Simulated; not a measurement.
# KO2Tb, B3LYP5: a self-consistent calculation at fixed positions

Program: an electronic-structure code (development build), plane waves with its own PAW datasets. The cell is a known structure type with other elements put in, at an estimated volume. It was generated, and needn't be a real material.

## Input

Lengths are in Å, energies in eV and positions fractional. Keys for the starting density, mixing and convergence are left out.

```yaml
crystal:
  lattice:
    - [1.793937, 3.107187, 0.0]
    - [-1.793937, 3.107187, 0.0]
    - [0.0, -2.071455, 6.127645]
  atoms:
    - { symbol: K, position: [0.0, 0.0, 0.0] }
    - { symbol: O, position: [0.23, 0.23, 0.69] }
    - { symbol: O, position: [0.77, 0.77, 0.31] }
    - { symbol: Tb, position: [0.5, 0.5, 0.5], spin: 6.0 }
kpoints:
  mp_grid: { grid: [4, 4, 2], shift: [0, 0, 0] }
magnetization:
  spin_polarized: true
scf:
  occupations: { method: methfessel_paxton, width: 0.0478 }
hamiltonian:
  pseudopotentials: { kind: paw }
  xc: b3lyp5
basis:
  ecutwfc: 420
```

## Result

The hybrid ran on the mesh above. Its free energy and density were then corrected to a 6×6×3 mesh, by adding the change that a BLYP run showed between the two meshes.

- Free energy: -12635.7530 eV per cell, -3158.9382 eV per atom (its zero depends on the PAW datasets)
- Valence electrons: 40
- k-points at the start of the run: 14
- Spin: collinear
- Total spin moment of the cell: about 6.0 μB

Electrons near each atom are the smooth valence density's integral over a sphere (radii in Å: K 1.40, O 0.95, Tb 1.40). The spheres may overlap, only waves up to 11 Å⁻¹ are summed, and the values aren't ionic charges. The spin moments are the program's own, from other spheres that don't overlap.

| Atom | Electrons | Spin moment, μB |
|---|---|---|
| K 1 | 7.89 | 0.00 |
| O 2 | 5.69 | 0.00 |
| O 3 | 5.69 | 0.00 |
| Tb 4 | 16.71 | 5.92 |

Long-wave Fourier components of the smooth valence density, as its integral over the cell times exp(-iG·r), in electrons:

| h k l | d, Å | Re | Im |
|---|---|---|---|
| 0 0 1 | 6.128 | -13.0 | 0.00 |
| 0 0 2 | 3.064 | 10.0 | 0.00 |
| 1 0 0 | 3.064 | -5.32 | 0.00 |
| 1 1 -1 | 3.064 | -5.31 | 0.00 |
| 0 1 0 | 3.064 | -5.32 | 0.00 |
| 1 0 -1 | 2.943 | 7.46 | 0.00 |
| 1 1 0 | 2.943 | 7.46 | 0.00 |
| 0 1 -1 | 2.943 | 7.46 | 0.00 |
| 1 0 1 | 2.574 | 21.7 | 0.00 |
| 0 1 1 | 2.574 | 21.7 | 0.00 |
| 1 1 -2 | 2.574 | 21.7 | 0.00 |
| 0 1 -2 | 2.373 | -1.07 | 0.00 |
| 1 0 -2 | 2.373 | -1.07 | 0.00 |
| 1 1 1 | 2.373 | -1.07 | 0.00 |

This state isn't known to be the ground state. A hybrid can settle in a wrong state on a partly filled d or f shell, so these values are doubtful.
